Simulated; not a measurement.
# Tl6La4, r2SCAN: a self-consistent calculation at fixed positions

Program: an electronic-structure code (development build), plane waves with its own PAW datasets. The cell is a known structure type with other elements put in, then strained and with its atoms displaced. It was generated, and needn't be a real material.

## Input

Lengths are in Å, energies in eV and positions fractional. Keys for the starting density, mixing and convergence are left out.

```yaml
crystal:
  lattice:
    - [5.986535, -0.051709, -0.043902]
    - [3.042469, -5.547485, 0.03702]
    - [0.067886, 0.095836, -9.582262]
  atoms:
    - { symbol: Tl, position: [0.662732, 0.161941, 0.733264] }
    - { symbol: Tl, position: [0.826652, 0.82037, 0.246081] }
    - { symbol: Tl, position: [0.332718, 0.843821, 0.253432] }
    - { symbol: Tl, position: [0.164946, 0.149918, 0.745107] }
    - { symbol: Tl, position: [0.988868, 0.985781, 0.994245] }
    - { symbol: Tl, position: [0.522757, 0.971316, 0.49441] }
    - { symbol: La, position: [0.664541, 0.666063, 0.905146] }
    - { symbol: La, position: [0.840934, 0.302589, 0.410912] }
    - { symbol: La, position: [0.312358, 0.339519, 0.095563] }
    - { symbol: La, position: [0.150423, 0.696954, 0.593626] }
kpoints:
  mp_grid: { grid: [4, 3, 2], shift: [0.0, 0.5, 0.0] }
magnetization:
  spin_polarized: false
scf:
  occupations: { method: fermi_dirac, width: 0.0118 }
  lower_state_search: "off"
hamiltonian:
  pseudopotentials: { kind: paw }
  xc: r2scan
basis:
  ecutwfc: 500
```

## Result

- Free energy: -93812.6200 eV per cell, -9381.2620 eV per atom (its zero depends on the PAW datasets)
- Energy extrapolated to zero smearing: -93812.6190 eV per cell
- Valence electrons: 122
- k-points at the start of the run: 14
- Spin: not polarised

Electrons near each atom are the smooth valence density's integral over a sphere (radii in Å: Tl 1.40, La 1.40). The spheres may overlap, only waves up to 11 Å⁻¹ are summed, and the values aren't ionic charges.

| Atom | Electrons |
|---|---|
| Tl 1 | 11.46 |
| Tl 2 | 11.47 |
| Tl 3 | 11.46 |
| Tl 4 | 11.45 |
| Tl 5 | 11.37 |
| Tl 6 | 11.45 |
| La 7 | 8.12 |
| La 8 | 8.14 |
| La 9 | 8.11 |
| La 10 | 8.15 |

Long-wave Fourier components of the smooth valence density, as its integral over the cell times exp(-iG·r), in electrons:

| h k l | d, Å | Re | Im |
|---|---|---|---|
| 0 0 1 | 9.580 | -1.87 | 0.16 |
| 0 1 0 | 5.520 | 30.2 | 3.79 |
| 1 1 0 | 5.301 | -0.14 | -0.22 |
| 1 0 0 | 5.223 | 1.40 | 2.05 |
| 0 1 -1 | 4.827 | -22.8 | -0.83 |
| 0 0 2 | 4.790 | -9.03 | -1.56 |
| 0 1 1 | 4.740 | 17.1 | 1.86 |
| 1 1 1 | 4.644 | 5.93 | 4.29 |
| 1 1 -1 | 4.633 | 6.33 | -1.85 |
| 1 0 1 | 4.630 | 8.26 | -0.86 |
| 1 0 -1 | 4.543 | 9.07 | -2.20 |
| 0 1 -2 | 3.656 | -2.97 | 1.07 |
| 0 1 2 | 3.581 | -5.40 | 1.45 |
| 1 0 2 | 3.571 | -13.4 | 1.45 |

This state isn't known to be the ground state.
